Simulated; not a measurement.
# Pd2S4, a composed functional: a self-consistent calculation at fixed positions

Program: an electronic-structure code (development build), plane waves with its own PAW datasets. The cell is a known structure type with other elements put in, at an estimated volume. It was generated, and needn't be a real material.

## Input

Lengths are in Å, energies in eV and positions fractional. Keys for the starting density, mixing and convergence are left out.

```yaml
crystal:
  lattice:
    - [6.09004413, 0.0, 0.0]
    - [0.0, 3.73411726, 0.0]
    - [0.0, 0.0, 5.32553781]
  atoms:
    - { symbol: Pd, position: [0.25, 0.25, 0.1535], spin: 1.0 }
    - { symbol: Pd, position: [0.75, 0.75, 0.8465], spin: 1.0 }
    - { symbol: S, position: [0.058, 0.25, 0.632] }
    - { symbol: S, position: [0.442, 0.25, 0.632] }
    - { symbol: S, position: [0.558, 0.75, 0.368] }
    - { symbol: S, position: [0.942, 0.75, 0.368] }
kpoints:
  mp_grid: { grid: [2, 3, 2], shift: [0, 0, 0] }
magnetization:
  spin_polarized: true
scf:
  occupations: { method: fermi_dirac, width: 0.0231 }
hamiltonian:
  pseudopotentials: { kind: paw }
  xc:
    exchange: pbe
    correlation: pbe
    exx: { coeff: 0.22, omega: 0.305 }
total_charge: -1
basis:
  ecutwfc: 420
```

## Result

The hybrid ran on the mesh above. Its free energy and density were then corrected to a 3×5×4 mesh, by adding the change that a PBE run showed between the two meshes.

- Free energy: -17545.5543 eV per cell, -2924.2591 eV per atom (its zero depends on the PAW datasets)
- Valence electrons: 61
- k-points at the start of the run: 8
- Spin: collinear
- Total spin moment of the cell: about -0.3 μB

Electrons near each atom are the smooth valence density's integral over a sphere (radii in Å: Pd 1.40, S 1.32). The spheres may overlap, only waves up to 11 Å⁻¹ are summed, and the values aren't ionic charges. The spin moments are the program's own, from other spheres that don't overlap.

| Atom | Electrons | Spin moment, μB |
|---|---|---|
| Pd 1 | 17.11 | -0.04 |
| Pd 2 | 17.11 | -0.04 |
| S 3 | 5.25 | -0.04 |
| S 4 | 5.25 | -0.04 |
| S 5 | 5.25 | -0.04 |
| S 6 | 5.25 | -0.04 |

Long-wave Fourier components of the smooth valence density, as its integral over the cell times exp(-iG·r), in electrons:

| h k l | d, Å | Re | Im |
|---|---|---|---|
| 0 0 1 | 5.325 | 5.51 | 0.00 |
| 1 0 1 | 4.009 | -19.1 | 0.00 |
| 1 0 -1 | 4.009 | 19.1 | 0.00 |
| 1 1 0 | 3.183 | -28.5 | 0.00 |
| 1 -1 0 | 3.183 | 28.5 | 0.00 |
| 0 1 1 | 3.057 | -11.9 | 0.00 |
| 0 1 -1 | 3.057 | 11.9 | 0.00 |
| 2 0 0 | 3.045 | -15.9 | 0.00 |
| 1 1 1 | 2.732 | -10.3 | 0.00 |
| 1 1 -1 | 2.732 | -10.3 | 0.00 |
| 1 -1 1 | 2.732 | 10.3 | 0.00 |
| 1 -1 -1 | 2.732 | 10.3 | 0.00 |
| 0 0 2 | 2.663 | -8.18 | 0.00 |
| 2 0 1 | 2.643 | -15.9 | 0.00 |

This state isn't known to be the ground state.
